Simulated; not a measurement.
# Cs2GeN6, r2SCAN: a self-consistent calculation at fixed positions

Program: an electronic-structure code (development build), plane waves with its own PAW datasets. The cell is a known structure type with other elements put in, at an estimated volume. It was generated, and needn't be a real material.

## Input

Lengths are in Å, energies in eV and positions fractional. Keys for the starting density, mixing and convergence are left out.

```yaml
crystal:
  lattice:
    - [0.0, 4.270076, 4.270076]
    - [4.270076, 0.0, 4.270076]
    - [4.270076, 4.270076, 0.0]
  atoms:
    - { symbol: Cs, position: [0.25, 0.25, 0.25] }
    - { symbol: Cs, position: [0.75, 0.75, 0.75] }
    - { symbol: Ge, position: [0.0, 0.0, 0.0] }
    - { symbol: "N", position: [0.77, 0.23, 0.23] }
    - { symbol: "N", position: [0.23, 0.77, 0.23] }
    - { symbol: "N", position: [0.23, 0.77, 0.77] }
    - { symbol: "N", position: [0.77, 0.23, 0.77] }
    - { symbol: "N", position: [0.23, 0.23, 0.77] }
    - { symbol: "N", position: [0.77, 0.77, 0.23] }
kpoints:
  mp_grid: { grid: [4, 4, 4], shift: [0.0, 0.0, 0.0] }
magnetization:
  spin_polarized: false
scf:
  occupations: { method: methfessel_paxton, width: 0.0134 }
  lower_state_search: "off"
hamiltonian:
  pseudopotentials: { kind: paw }
  xc: r2scan
basis:
  ecutwfc: 500
```

## Result

- Free energy: -17960.5083 eV per cell, -1995.6120 eV per atom (its zero depends on the PAW datasets)
- Energy extrapolated to zero smearing: -17960.5082 eV per cell
- Valence electrons: 62
- k-points at the start of the run: 8
- Spin: not polarised

Electrons near each atom are the smooth valence density's integral over a sphere (radii in Å: Cs 1.40, Ge 1.40, N 1.02). The spheres may overlap, only waves up to 11 Å⁻¹ are summed, and the values aren't ionic charges.

| Atom | Electrons |
|---|---|
| Cs 1 | 6.74 |
| Cs 2 | 6.74 |
| Ge 3 | 14.16 |
| N 4 | 4.36 |
| N 5 | 4.36 |
| N 6 | 4.36 |
| N 7 | 4.36 |
| N 8 | 4.36 |
| N 9 | 4.36 |

Long-wave Fourier components of the smooth valence density, as its integral over the cell times exp(-iG·r), in electrons:

| h k l | d, Å | Re | Im |
|---|---|---|---|
| 0 0 1 | 4.931 | 14.9 | 0.00 |
| 0 1 0 | 4.931 | 14.9 | 0.00 |
| 1 0 0 | 4.931 | 14.9 | 0.00 |
| 1 1 1 | 4.931 | 14.9 | 0.00 |
| 0 1 1 | 4.270 | 9.56 | 0.00 |
| 1 0 1 | 4.270 | 9.56 | 0.00 |
| 1 1 0 | 4.270 | 9.56 | 0.00 |
| 1 2 1 | 3.019 | 9.50 | 0.00 |
| 2 1 1 | 3.019 | 9.50 | 0.00 |
| 0 1 -1 | 3.019 | 9.50 | 0.00 |
| 1 0 -1 | 3.019 | 9.50 | 0.00 |
| 1 1 2 | 3.019 | 9.50 | 0.00 |
| 1 -1 0 | 3.019 | 9.50 | 0.00 |
| 0 1 2 | 2.575 | 8.05 | 0.00 |

This state isn't known to be the ground state.
